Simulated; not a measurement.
# InLu3N, RPBE: a self-consistent calculation at fixed positions

Program: an electronic-structure code (development build), plane waves with its own PAW datasets. The cell is strained, with displaced atoms. It was generated, and needn't be a real material.

## Input

Lengths are in Å, energies in eV and positions fractional. Keys for the starting density, mixing and convergence are left out.

```yaml
crystal:
  lattice:
    - [4.746194, -0.001929, -0.004525]
    - [-0.001929, 4.714561, 0.014822]
    - [-0.004525, 0.014822, 4.709038]
  atoms:
    - { symbol: In, position: [0.00094, 0.001454, 0.999353] }
    - { symbol: Lu, position: [0.507027, 0.492799, 0.987814] }
    - { symbol: Lu, position: [0.992661, 0.497344, 0.49622] }
    - { symbol: Lu, position: [0.496162, 0.999212, 0.519291] }
    - { symbol: "N", position: [0.491093, 0.496738, 0.508854] }
kpoints:
  mp_grid: { grid: [4, 4, 4], shift: [0.5, 0.5, 0.0] }
magnetization:
  spin_polarized: false
scf:
  occupations: { method: fermi_dirac }
  lower_state_search: "off"
hamiltonian:
  pseudopotentials: { kind: paw }
  xc: rpbe
basis:
  ecutwfc: 420
```

## Result

- Free energy: -50230.4948 eV per cell, -10046.0990 eV per atom (its zero depends on the PAW datasets)
- Energy extrapolated to zero smearing: -50230.4612 eV per cell
- Valence electrons: 93
- k-points at the start of the run: 32
- Spin: not polarised

Electrons near each atom are the smooth valence density's integral over a sphere (radii in Å: In 1.40, Lu 1.40, N 1.02). The spheres may overlap, only waves up to 11 Å⁻¹ are summed, and the values aren't ionic charges.

| Atom | Electrons |
|---|---|
| In 1 | 11.56 |
| Lu 2 | 22.99 |
| Lu 3 | 22.95 |
| Lu 4 | 22.97 |
| N 5 | 4.89 |

Long-wave Fourier components of the smooth valence density, as its integral over the cell times exp(-iG·r), in electrons:

| h k l | d, Å | Re | Im |
|---|---|---|---|
| 1 0 0 | 4.746 | -15.1 | 1.09 |
| 0 1 0 | 4.715 | -15.0 | -1.38 |
| 0 0 1 | 4.709 | -14.9 | 3.94 |
| 1 -1 0 | 3.346 | -6.22 | -2.35 |
| 1 0 -1 | 3.346 | -6.23 | 4.77 |
| 1 1 0 | 3.343 | -6.12 | -1.49 |
| 0 1 1 | 3.342 | -5.91 | 0.45 |
| 1 0 1 | 3.340 | -6.19 | -3.65 |
| 0 1 -1 | 3.321 | -6.02 | -1.66 |
| 1 -1 -1 | 2.735 | 52.0 | -0.62 |
| 1 1 1 | 2.730 | 52.1 | 1.03 |
| 1 1 -1 | 2.722 | 51.9 | 1.27 |
| 1 -1 1 | 2.720 | 52.0 | -0.88 |
| 2 0 0 | 2.373 | 52.5 | 1.00 |

This state isn't known to be the ground state.
